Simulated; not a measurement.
# Ge2Hf2O8, PBE: a self-consistent calculation at fixed positions

Program: an electronic-structure code (development build), plane waves with its own PAW datasets. The cell is a slab in vacuum. It was generated, and needn't be a real material.

## Input

Lengths are in Å, energies in eV and positions fractional. Keys for the starting density, mixing and convergence are left out.

```yaml
crystal:
  lattice:
    - [4.866278, 0.0, 0.0]
    - [2.418294, -5.789763, 0.0]
    - [0.0, 0.0, 16.153881]
  atoms:
    - { symbol: Ge, position: [0.843592, 0.328795, 0.261093] }
    - { symbol: Ge, position: [0.699641, 0.580434, 0.059944] }
    - { symbol: Hf, position: [0.427905, 0.152649, 0.121093] }
    - { symbol: Hf, position: [0.099103, 0.752822, 0.190979] }
    - { symbol: O, position: [0.175321, 0.966069, 0.079829] }
    - { symbol: O, position: [0.094916, 0.362023, 0.025717] }
    - { symbol: O, position: [0.752957, 0.114268, 0.208931] }
    - { symbol: O, position: [0.495077, 0.480065, 0.127738] }
    - { symbol: O, position: [0.341631, 0.94822, 0.2311] }
    - { symbol: O, position: [0.662484, 0.178307, 0.010157] }
    - { symbol: O, position: [0.763345, 0.792521, 0.104988] }
    - { symbol: O, position: [0.054768, 0.425671, 0.186224] }
kpoints:
  mp_grid: { grid: [4, 3, 1], shift: [0.0, 0.5, 0.0] }
magnetization:
  spin_polarized: false
scf:
  occupations: { method: fermi_dirac }
  lower_state_search: "off"
hamiltonian:
  pseudopotentials: { kind: paw }
  xc: pbe
basis:
  ecutwfc: 420
```

## Result

- Free energy: -44570.4657 eV per cell, -3714.2055 eV per atom (its zero depends on the PAW datasets)
- Energy extrapolated to zero smearing: -44570.3496 eV per cell
- Valence electrons: 128
- k-points at the start of the run: 7
- Spin: not polarised

Electrons near each atom are the smooth valence density's integral over a sphere (radii in Å: Ge 1.40, Hf 1.40, O 0.95). The spheres may overlap, only waves up to 11 Å⁻¹ are summed, and the values aren't ionic charges.

| Atom | Electrons |
|---|---|
| Ge 1 | 13.43 |
| Ge 2 | 14.16 |
| Hf 3 | 24.18 |
| Hf 4 | 23.97 |
| O 5 | 5.49 |
| O 6 | 5.46 |
| O 7 | 5.81 |
| O 8 | 5.78 |
| O 9 | 5.57 |
| O 10 | 5.32 |
| O 11 | 5.91 |
| O 12 | 5.78 |

Long-wave Fourier components of the smooth valence density, as its integral over the cell times exp(-iG·r), in electrons:

| h k l | d, Å | Re | Im |
|---|---|---|---|
| 0 0 1 | 16.154 | 70.0 | -89.2 |
| 0 0 2 | 8.077 | -19.1 | -74.7 |
| 0 1 0 | 5.790 | 1.96 | -8.88 |
| 0 1 1 | 5.450 | -1.12 | -8.78 |
| 0 1 -1 | 5.450 | 2.95 | -1.58 |
| 0 0 3 | 5.385 | -33.6 | -12.7 |
| 0 1 2 | 4.706 | -1.73 | -12.0 |
| 0 1 -2 | 4.706 | -7.02 | -0.28 |
| 1 0 0 | 4.490 | 2.29 | -0.31 |
| 1 1 0 | 4.482 | -4.32 | 5.40 |
| 1 0 1 | 4.326 | -13.4 | -7.84 |
| 1 0 -1 | 4.326 | -4.36 | 7.20 |
| 1 1 1 | 4.319 | -5.66 | 3.13 |
| 1 1 -1 | 4.319 | -17.9 | 7.99 |

This state isn't known to be the ground state.
